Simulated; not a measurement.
# Th2Mg4, a composed functional: a self-consistent calculation at fixed positions

Program: an electronic-structure code (development build), plane waves with its own PAW datasets. The cell is a known structure type with other elements put in, at an estimated volume, with no exact symmetry. It was generated, and needn't be a real material.

## Input

Lengths are in Å, energies in eV and positions fractional. Keys for the starting density, mixing and convergence are left out.

```yaml
crystal:
  lattice:
    - [-0.0092633, 4.33234067, 4.31069081]
    - [4.44384818, -0.06827473, 4.36970223]
    - [4.42190009, 4.36940299, -0.04632562]
  atoms:
    - { symbol: Th, position: [0.027031, 0.025011, 0.014909] }
    - { symbol: Th, position: [0.160483, 0.266745, 0.267499] }
    - { symbol: Mg, position: [0.643247, 0.662132, 0.625623] }
    - { symbol: Mg, position: [0.137065, 0.652481, 0.609687] }
    - { symbol: Mg, position: [0.609448, 0.607687, 0.09519] }
    - { symbol: Mg, position: [0.653413, 0.115153, 0.657223] }
kpoints:
  mp_grid: { grid: [4, 4, 4], shift: [0.0, 0.5, 0.0] }
magnetization:
  spin_polarized: false
scf:
  occupations: { method: gaussian, width: 0.2801 }
  lower_state_search: "off"
hamiltonian:
  pseudopotentials: { kind: paw }
  xc: { exchange: pbe, correlation: pbe }
basis:
  ecutwfc: 420
```

## Result

- Free energy: -34161.6473 eV per cell, -5693.6079 eV per atom (its zero depends on the PAW datasets)
- Energy extrapolated to zero smearing: -34161.5285 eV per cell
- Valence electrons: 64
- k-points at the start of the run: 32
- Spin: not polarised

Electrons near each atom are the smooth valence density's integral over a sphere (radii in Å: Th 1.40, Mg 1.40). The spheres may overlap, only waves up to 11 Å⁻¹ are summed, and the values aren't ionic charges.

| Atom | Electrons |
|---|---|
| Th 1 | 8.50 |
| Th 2 | 8.51 |
| Mg 3 | 8.93 |
| Mg 4 | 8.93 |
| Mg 5 | 8.97 |
| Mg 6 | 8.95 |

Long-wave Fourier components of the smooth valence density, as its integral over the cell times exp(-iG·r), in electrons:

| h k l | d, Å | Re | Im |
|---|---|---|---|
| 0 1 0 | 5.133 | -2.80 | 5.05 |
| 0 0 1 | 5.099 | -3.42 | 5.44 |
| 1 0 0 | 5.040 | 0.53 | 4.88 |
| 1 1 1 | 5.027 | -5.76 | -9.28 |
| 0 1 1 | 4.437 | -3.92 | -0.46 |
| 1 0 1 | 4.384 | -6.11 | -4.50 |
| 1 1 0 | 4.362 | 2.24 | -4.88 |
| 0 1 -1 | 3.130 | 7.87 | -5.12 |
| 1 -1 0 | 3.130 | 7.34 | 4.26 |
| 1 2 1 | 3.115 | 7.28 | 5.81 |
| 1 1 2 | 3.108 | 7.89 | -6.45 |
| 1 0 -1 | 3.107 | 7.12 | 3.41 |
| 2 1 1 | 3.056 | 4.64 | 5.65 |
| 0 2 1 | 2.682 | 18.3 | 5.26 |

This state isn't known to be the ground state.
